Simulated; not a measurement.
# BaCoN3, PBEsol with spin-orbit coupling: a self-consistent calculation at fixed positions

Program: an electronic-structure code (development build), plane waves with its own PAW datasets. The cell is a known structure type with other elements put in, at an estimated volume. It was generated, and needn't be a real material.

## Input

Lengths are in Å, energies in eV and positions fractional. Keys for the starting density, mixing and convergence are left out.

```yaml
crystal:
  lattice:
    - [4.03531771, 0.0, 0.0]
    - [0.0, 4.03531771, 0.0]
    - [0.0, 0.0, 4.03531771]
  atoms:
    - { symbol: Ba, position: [0.5, 0.5, 0.5] }
    - { symbol: Co, position: [0.0, 0.0, 0.0], spin: 3, spin_axis: [0.07522, 0.047, 0.99606] }
    - { symbol: "N", position: [0.0, 0.0, 0.5] }
    - { symbol: "N", position: [0.5, 0.0, 0.0] }
    - { symbol: "N", position: [0.0, 0.5, 0.0] }
kpoints:
  mp_grid: { grid: [5, 5, 5], shift: [0.0, 0.0, 0.0] }
magnetization:
  noncollinear: true
  spin_orbit: true
scf:
  occupations: { method: fermi_dirac }
hamiltonian:
  pseudopotentials: { kind: paw_fr }
  xc: pbesol
basis:
  ecutwfc: 420
```

## Result

- Free energy: -12093.2635 eV per cell, -2418.6527 eV per atom (its zero depends on the PAW datasets)
- Energy extrapolated to zero smearing: -12093.2127 eV per cell
- Valence electrons: 42
- k-points at the start of the run: 63
- Spin: spinor wavefunctions
- Total spin moment of the cell: about (0.4, 0.2, 5.0) μB

Electrons near each atom are the smooth valence density's integral over a sphere (radii in Å: Ba 1.40, Co 1.39, N 1.02). The spheres may overlap, only waves up to 11 Å⁻¹ are summed, and the values aren't ionic charges. The spin moments are the program's own, under a smooth weight round each atom that overlaps its neighbours', so an atom can show some of a neighbour's spin and they needn't add up to the total.

| Atom | Electrons | Spin moment (x, y, z), μB |
|---|---|---|
| Ba 1 | 7.39 | 0.01, 0.00, 0.09 |
| Co 2 | 17.15 | 0.13, 0.08, 1.72 |
| N 3 | 4.54 | 0.08, 0.05, 1.03 |
| N 4 | 4.54 | 0.08, 0.05, 1.03 |
| N 5 | 4.54 | 0.08, 0.05, 1.03 |

Long-wave Fourier components of the smooth valence density, as its integral over the cell times exp(-iG·r), in electrons:

| h k l | d, Å | Re | Im |
|---|---|---|---|
| 0 0 1 | 4.035 | 12.7 | 0.00 |
| 0 1 0 | 4.035 | 12.7 | 0.00 |
| 1 0 0 | 4.035 | 12.7 | 0.00 |
| 0 1 1 | 2.853 | 12.0 | 0.00 |
| 0 1 -1 | 2.853 | 12.0 | 0.00 |
| 1 0 1 | 2.853 | 12.0 | 0.00 |
| 1 0 -1 | 2.853 | 12.0 | 0.00 |
| 1 1 0 | 2.853 | 12.0 | 0.00 |
| 1 -1 0 | 2.853 | 12.0 | 0.00 |
| 1 1 1 | 2.330 | 1.28 | 0.00 |
| 1 1 -1 | 2.330 | 1.28 | 0.00 |
| 1 -1 1 | 2.330 | 1.28 | 0.00 |
| 1 -1 -1 | 2.330 | 1.28 | 0.00 |
| 0 0 2 | 2.018 | 16.5 | 0.00 |

This state isn't known to be the ground state.
